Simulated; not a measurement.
# Sr4Cu2As4, PBE: a self-consistent calculation at fixed positions

Program: an electronic-structure code (development build), plane waves with its own PAW datasets. The cell is a known structure type with other elements put in, at an estimated volume. It was generated, and needn't be a real material.

## Input

Lengths are in Å, energies in eV and positions fractional. Keys for the starting density, mixing and convergence are left out.

```yaml
crystal:
  lattice:
    - [4.385086, 0.0, 0.0]
    - [2.192543, -8.336388, 0.0]
    - [0.0, 0.0, -7.4847]
  atoms:
    - { symbol: Sr, position: [0.29708, 0.40584, 0.39476] }
    - { symbol: Sr, position: [0.70292, 0.59416, 0.89476] }
    - { symbol: Sr, position: [0.46603, 0.06794, 0.73448] }
    - { symbol: Sr, position: [0.53397, 0.93206, 0.23448] }
    - { symbol: Cu, position: [0.09575, 0.8085, 0.57788] }
    - { symbol: Cu, position: [0.90425, 0.1915, 0.07788] }
    - { symbol: As, position: [0.06294, 0.87412, 0.94128] }
    - { symbol: As, position: [0.93706, 0.12588, 0.44128] }
    - { symbol: As, position: [0.32509, 0.34982, 0.98596] }
    - { symbol: As, position: [0.67491, 0.65018, 0.48596] }
kpoints:
  mp_grid: { grid: [4, 2, 3], shift: [0.0, 0.0, 0.0] }
magnetization:
  spin_polarized: false
scf:
  occupations: { method: cold, width: 0.073 }
  lower_state_search: "off"
hamiltonian:
  pseudopotentials: { kind: paw }
  xc: pbe
basis:
  ecutwfc: 420
```

## Result

- Free energy: -46859.2970 eV per cell, -4685.9297 eV per atom (its zero depends on the PAW datasets)
- Energy extrapolated to zero smearing: -46859.2978 eV per cell
- Valence electrons: 138
- k-points at the start of the run: 12
- Spin: not polarised

Electrons near each atom are the smooth valence density's integral over a sphere (radii in Å: Sr 1.40, Cu 1.40, As 1.40). The spheres may overlap, only waves up to 11 Å⁻¹ are summed, and the values aren't ionic charges.

| Atom | Electrons |
|---|---|
| Sr 1 | 8.05 |
| Sr 2 | 8.05 |
| Sr 3 | 8.09 |
| Sr 4 | 8.09 |
| Cu 5 | 18.26 |
| Cu 6 | 18.26 |
| As 7 | 14.02 |
| As 8 | 14.02 |
| As 9 | 14.05 |
| As 10 | 14.05 |

Long-wave Fourier components of the smooth valence density, as its integral over the cell times exp(-iG·r), in electrons:

| h k l | d, Å | Re | Im |
|---|---|---|---|
| 0 1 0 | 8.336 | 17.9 | 0.00 |
| 0 1 1 | 5.569 | -19.2 | -25.2 |
| 0 1 -1 | 5.569 | 19.2 | -25.2 |
| 1 0 0 | 4.241 | 22.2 | 0.00 |
| 1 1 0 | 4.241 | 22.2 | 0.00 |
| 0 2 0 | 4.168 | -18.9 | 0.00 |
| 0 0 2 | 3.742 | 48.8 | 2.25 |
| 1 0 1 | 3.690 | 9.00 | -3.93 |
| 1 0 -1 | 3.690 | -9.00 | -3.93 |
| 1 1 1 | 3.690 | -9.01 | 3.93 |
| 1 1 -1 | 3.690 | 9.01 | 3.93 |
| 0 2 1 | 3.642 | -5.04 | 16.6 |
| 0 2 -1 | 3.642 | 5.04 | 16.6 |
| 1 2 0 | 3.442 | 22.4 | 0.00 |

This state isn't known to be the ground state.
